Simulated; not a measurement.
# Ho3H2P2, r2SCAN +U: a self-consistent calculation at fixed positions

Program: an electronic-structure code (development build), plane waves with its own PAW datasets. The cell is a stack of two films. It was generated, and needn't be a real material.

## Input

Lengths are in Å, energies in eV and positions fractional. Keys for the starting density, mixing and convergence are left out.

```yaml
crystal:
  lattice:
    - [3.737035, 0.001322, -0.001464]
    - [1.869663, 3.235569, -0.001713]
    - [-0.003891, -0.003013, 9.929354]
  atoms:
    - { symbol: Ho, position: [0.962382, 0.686085, 0.141807] }
    - { symbol: H, position: [0.316451, 0.024701, 0.203523] }
    - { symbol: H, position: [0.64278, 0.356993, 0.065651] }
    - { symbol: Ho, position: [0.657608, 0.38919, 0.536691] }
    - { symbol: Ho, position: [0.997002, 0.701891, 0.88529] }
    - { symbol: P, position: [0.992678, 0.702338, 0.366239] }
    - { symbol: P, position: [0.325486, 0.031176, 0.699457] }
kpoints:
  mp_grid: { grid: [6, 6, 2], shift: [0.5, 0.5, 0.5] }
magnetization:
  spin_polarized: false
scf:
  occupations: { method: fermi_dirac }
hamiltonian:
  pseudopotentials: { kind: paw }
  xc: r2scan
  hubbard:
    projectors: all-electron-ortho-atomic
    sites: [{ species: Ho, l: f, u_eff: 5.72 }]
basis:
  ecutwfc: 500
```

## Result

- Free energy: -35532.8598 eV per cell, -5076.1228 eV per atom (its zero depends on the PAW datasets)
- Energy extrapolated to zero smearing: -35532.7671 eV per cell
- Valence electrons: 75
- k-points at the start of the run: 36
- Spin: not polarised

Electrons near each atom are the smooth valence density's integral over a sphere (radii in Å: Ho 1.40, H 0.66, P 1.39). The spheres may overlap, only waves up to 11 Å⁻¹ are summed, and the values aren't ionic charges.

| Atom | Electrons |
|---|---|
| Ho 1 | 19.31 |
| H 2 | 0.65 |
| H 3 | 0.66 |
| Ho 4 | 18.96 |
| Ho 5 | 19.00 |
| P 6 | 4.86 |
| P 7 | 4.75 |

Eigenvalues of the Hubbard occupation matrices (for one spin):

- Ho 1 4f: 0.01 0.12 0.99 0.99 1.00 1.00 1.00
- Ho 4 4f: 0.03 0.05 1.00 1.00 1.00 1.00 1.00
- Ho 5 4f: 0.01 0.20 1.00 1.00 1.00 1.00 1.00

Long-wave Fourier components of the smooth valence density, as its integral over the cell times exp(-iG·r), in electrons:

| h k l | d, Å | Re | Im |
|---|---|---|---|
| 0 0 1 | 9.929 | 4.71 | 1.77 |
| 0 0 2 | 4.965 | 10.6 | -7.23 |
| 0 0 3 | 3.310 | -28.4 | 11.6 |
| 1 1 0 | 3.237 | -1.28 | 20.4 |
| 1 0 0 | 3.235 | 20.6 | 13.4 |
| 0 1 0 | 3.235 | -18.8 | 18.5 |
| 1 1 -1 | 3.079 | -23.0 | 13.7 |
| 1 1 1 | 3.077 | -16.7 | 25.6 |
| 0 1 -1 | 3.076 | -1.17 | 23.9 |
| 1 0 -1 | 3.076 | 23.5 | -3.30 |
| 1 0 1 | 3.075 | 25.5 | -13.1 |
| 0 1 1 | 3.075 | 8.04 | 25.5 |
| 1 1 -2 | 2.713 | 19.1 | -0.32 |
| 0 1 -2 | 2.711 | -3.83 | -12.2 |

This state isn't known to be the ground state.
